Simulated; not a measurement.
# Te6Gd2Ba2Au2, r2SCAN: a self-consistent calculation at fixed positions

Program: an electronic-structure code (development build), plane waves with its own PAW datasets. The cell is a known structure type with other elements put in, at an estimated volume. It was generated, and needn't be a real material.

## Input

Lengths are in Å, energies in eV and positions fractional. Keys for the starting density, mixing and convergence are left out.

```yaml
crystal:
  lattice:
    - [4.42948, 0.0, 0.0]
    - [2.21474, -7.380364, 0.0]
    - [0.0, 0.0, -11.207258]
  atoms:
    - { symbol: Te, position: [0.36044, 0.27912, 0.94863] }
    - { symbol: Te, position: [0.63956, 0.72088, 0.44863] }
    - { symbol: Te, position: [0.63956, 0.72088, 0.05137] }
    - { symbol: Te, position: [0.36044, 0.27912, 0.55137] }
    - { symbol: Gd, position: [0.0, 0.0, 0.0] }
    - { symbol: Gd, position: [0.0, 0.0, 0.5] }
    - { symbol: Ba, position: [0.75136, 0.49728, 0.75] }
    - { symbol: Ba, position: [0.24864, 0.50272, 0.25] }
    - { symbol: Te, position: [0.07916, 0.84168, 0.75] }
    - { symbol: Te, position: [0.92084, 0.15832, 0.25] }
    - { symbol: Au, position: [0.46505, 0.0699, 0.75] }
    - { symbol: Au, position: [0.53495, 0.9301, 0.25] }
kpoints:
  mp_grid: { grid: [4, 3, 2], shift: [0.0, 0.5, 0.0] }
magnetization:
  spin_polarized: false
scf:
  occupations: { method: fermi_dirac }
  lower_state_search: standard
hamiltonian:
  pseudopotentials: { kind: paw }
  xc: r2scan
basis:
  ecutwfc: 500
```

## Result

- Free energy: -98918.2193 eV per cell, -8243.1849 eV per atom (its zero depends on the PAW datasets)
- Energy extrapolated to zero smearing: -98918.0566 eV per cell
- Valence electrons: 190
- k-points at the start of the run: 14
- Spin: not polarised

Electrons near each atom are the smooth valence density's integral over a sphere (radii in Å: Te 1.40, Gd 1.40, Ba 1.40, Au 1.40). The spheres may overlap, only waves up to 11 Å⁻¹ are summed, and the values aren't ionic charges.

| Atom | Electrons |
|---|---|
| Te 1 | 14.25 |
| Te 2 | 14.25 |
| Te 3 | 14.25 |
| Te 4 | 14.25 |
| Gd 5 | 15.83 |
| Gd 6 | 15.83 |
| Ba 7 | 7.35 |
| Ba 8 | 7.35 |
| Te 9 | 14.28 |
| Te 10 | 14.28 |
| Au 11 | 17.92 |
| Au 12 | 17.92 |

Long-wave Fourier components of the smooth valence density, as its integral over the cell times exp(-iG·r), in electrons:

| h k l | d, Å | Re | Im |
|---|---|---|---|
| 0 1 0 | 7.380 | 52.8 | 0.00 |
| 0 1 1 | 6.164 | 8.62 | 0.00 |
| 0 1 -1 | 6.164 | -8.62 | 0.00 |
| 0 0 2 | 5.604 | -0.50 | 0.00 |
| 0 1 2 | 4.463 | -9.23 | 0.00 |
| 0 1 -2 | 4.463 | -9.23 | 0.00 |
| 1 0 0 | 4.243 | -11.9 | 0.00 |
| 1 1 0 | 4.243 | -11.9 | 0.00 |
| 1 0 1 | 3.968 | 18.4 | 0.00 |
| 1 0 -1 | 3.968 | -18.4 | 0.00 |
| 1 1 1 | 3.968 | -18.4 | 0.00 |
| 1 1 -1 | 3.968 | 18.4 | 0.00 |
| 0 2 0 | 3.690 | 0.84 | 0.00 |
| 0 2 1 | 3.505 | -4.36 | 0.00 |

This state isn't known to be the ground state.
